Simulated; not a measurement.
# AsCH5, r2SCAN: a self-consistent calculation at fixed positions

Program: an electronic-structure code (development build), plane waves with its own PAW datasets. The system is an isolated atom, molecule or cluster in a periodic box.

## Input

Lengths are in Å, energies in eV and positions fractional. Keys for the starting density, mixing and convergence are left out.

```yaml
crystal:
  lattice:
    - [10.449938, 0.0, 0.0]
    - [0.0, 11.493649, 0.0]
    - [0.0, 0.0, 10.995151]
  atoms:
    - { symbol: As, position: [0.454696674, 0.4180618, 0.495944211] }
    - { symbol: C, position: [0.521726288, 0.568169618, 0.466718968] }
    - { symbol: H, position: [0.574670765, 0.362418709, 0.545996877] }
    - { symbol: H, position: [0.39861607, 0.445724408, 0.621149966] }
    - { symbol: H, position: [0.60138393, 0.58980163, 0.536326101] }
    - { symbol: H, position: [0.569221037, 0.570585949, 0.378850034] }
    - { symbol: H, position: [0.457739854, 0.637581291, 0.476147106] }
kpoints:
  mp_grid: { grid: [1, 1, 1], shift: [0.0, 0.0, 0.0] }
magnetization:
  spin_polarized: false
scf:
  occupations: { method: gaussian, width: 0.0137 }
  lower_state_search: "off"
hamiltonian:
  pseudopotentials: { kind: paw }
  xc: r2scan
basis:
  ecutwfc: 500
```

## Result

- Free energy: -5195.9321 eV per cell, -742.2760 eV per atom (its zero depends on the PAW datasets)
- Energy extrapolated to zero smearing: -5195.9321 eV per cell
- Valence electrons: 24
- k-points at the start of the run: 1
- Spin: not polarised

Electrons near each atom are the smooth valence density's integral over a sphere (radii in Å: As 1.40, C 1.06, H 0.66). The spheres may overlap, only waves up to 11 Å⁻¹ are summed, and the values aren't ionic charges.

| Atom | Electrons |
|---|---|
| As 1 | 14.60 |
| C 2 | 4.51 |
| H 3 | 0.71 |
| H 4 | 0.70 |
| H 5 | 0.80 |
| H 6 | 0.88 |
| H 7 | 0.93 |

Long-wave Fourier components of the smooth valence density, as its integral over the cell times exp(-iG·r), in electrons:

| h k l | d, Å | Re | Im |
|---|---|---|---|
| 0 1 0 | 11.494 | -20.0 | -5.02 |
| 0 0 1 | 10.995 | -22.4 | -0.83 |
| 1 0 0 | 10.450 | -21.8 | -3.00 |
| 0 1 1 | 7.945 | 19.5 | 5.59 |
| 0 1 -1 | 7.945 | 17.9 | 4.17 |
| 1 1 0 | 7.732 | 15.9 | 7.14 |
| 1 -1 0 | 7.732 | 20.6 | -1.98 |
| 1 0 1 | 7.575 | 20.8 | 3.76 |
| 1 0 -1 | 7.575 | 20.2 | 1.97 |
| 1 1 1 | 6.325 | -16.0 | -7.58 |
| 1 1 -1 | 6.325 | -13.9 | -6.26 |
| 1 -1 1 | 6.325 | -18.9 | 1.11 |
| 1 -1 -1 | 6.325 | -19.6 | 2.87 |
| 0 2 0 | 5.747 | 10.4 | 7.88 |

This state isn't known to be the ground state.
